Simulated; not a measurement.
# Lu2Zn2, a composed functional: a self-consistent calculation at fixed positions

Program: an electronic-structure code (development build), plane waves with its own PAW datasets. The cell is strained, with displaced atoms. It was generated, and needn't be a real material.

## Input

Lengths are in Å, energies in eV and positions fractional. Keys for the starting density, mixing and convergence are left out.

```yaml
crystal:
  lattice:
    - [3.573899, -0.032603, -3.536109]
    - [-0.027937, 3.595932, 0.004665]
    - [3.615614, -0.023272, 3.577825]
  atoms:
    - { symbol: Lu, position: [0.97225, 0.031758, 0.014573] }
    - { symbol: Lu, position: [0.559484, 0.89873, 0.487689] }
    - { symbol: Zn, position: [0.939399, 0.493768, 0.455154] }
    - { symbol: Zn, position: [0.530051, 0.444386, 0.008519] }
kpoints:
  mp_grid: { grid: [2, 3, 2], shift: [0, 0, 0] }
magnetization:
  spin_polarized: false
scf:
  occupations: { method: fermi_dirac, width: 0.0263 }
hamiltonian:
  pseudopotentials: { kind: paw }
  xc:
    exchange: pbe
    correlation: pbe
    exx: [{ coeff: 0.297, omega: 0.648 }, { coeff: 0.048 }]
basis:
  ecutwfc: 420
```

## Result

The hybrid ran on the mesh above. Its free energy and density were then corrected to a 4×5×4 mesh, by adding the change that a PBE run showed between the two meshes.

- Free energy: -36101.1008 eV per cell, -9025.2752 eV per atom (its zero depends on the PAW datasets)
- Valence electrons: 74
- k-points at the start of the run: 8
- Spin: not polarised

Electrons near each atom are the smooth valence density's integral over a sphere (radii in Å: Lu 1.40, Zn 1.40). The spheres may overlap, only waves up to 11 Å⁻¹ are summed, and the values aren't ionic charges.

| Atom | Electrons |
|---|---|
| Lu 1 | 22.82 |
| Lu 2 | 22.91 |
| Zn 3 | 11.42 |
| Zn 4 | 11.27 |

Long-wave Fourier components of the smooth valence density, as its integral over the cell times exp(-iG·r), in electrons:

| h k l | d, Å | Re | Im |
|---|---|---|---|
| 0 0 1 | 5.086 | 0.36 | -7.12 |
| 1 0 0 | 5.027 | 0.59 | 17.4 |
| 0 1 0 | 3.596 | 15.6 | 3.92 |
| 1 0 1 | 3.594 | 20.4 | -7.47 |
| 1 0 -1 | 3.557 | 16.5 | -2.92 |
| 0 1 -1 | 2.949 | 2.89 | -16.1 |
| 1 -1 0 | 2.942 | 6.08 | 13.4 |
| 0 1 1 | 2.924 | 3.34 | -15.7 |
| 1 1 0 | 2.907 | 1.18 | -6.80 |
| 1 -1 1 | 2.562 | 36.6 | -7.90 |
| 0 0 2 | 2.543 | 44.4 | 2.83 |
| 1 -1 -1 | 2.532 | 35.1 | -9.74 |
| 1 1 -1 | 2.525 | 45.2 | 6.49 |
| 1 1 1 | 2.522 | 43.0 | 9.03 |

This state isn't known to be the ground state.
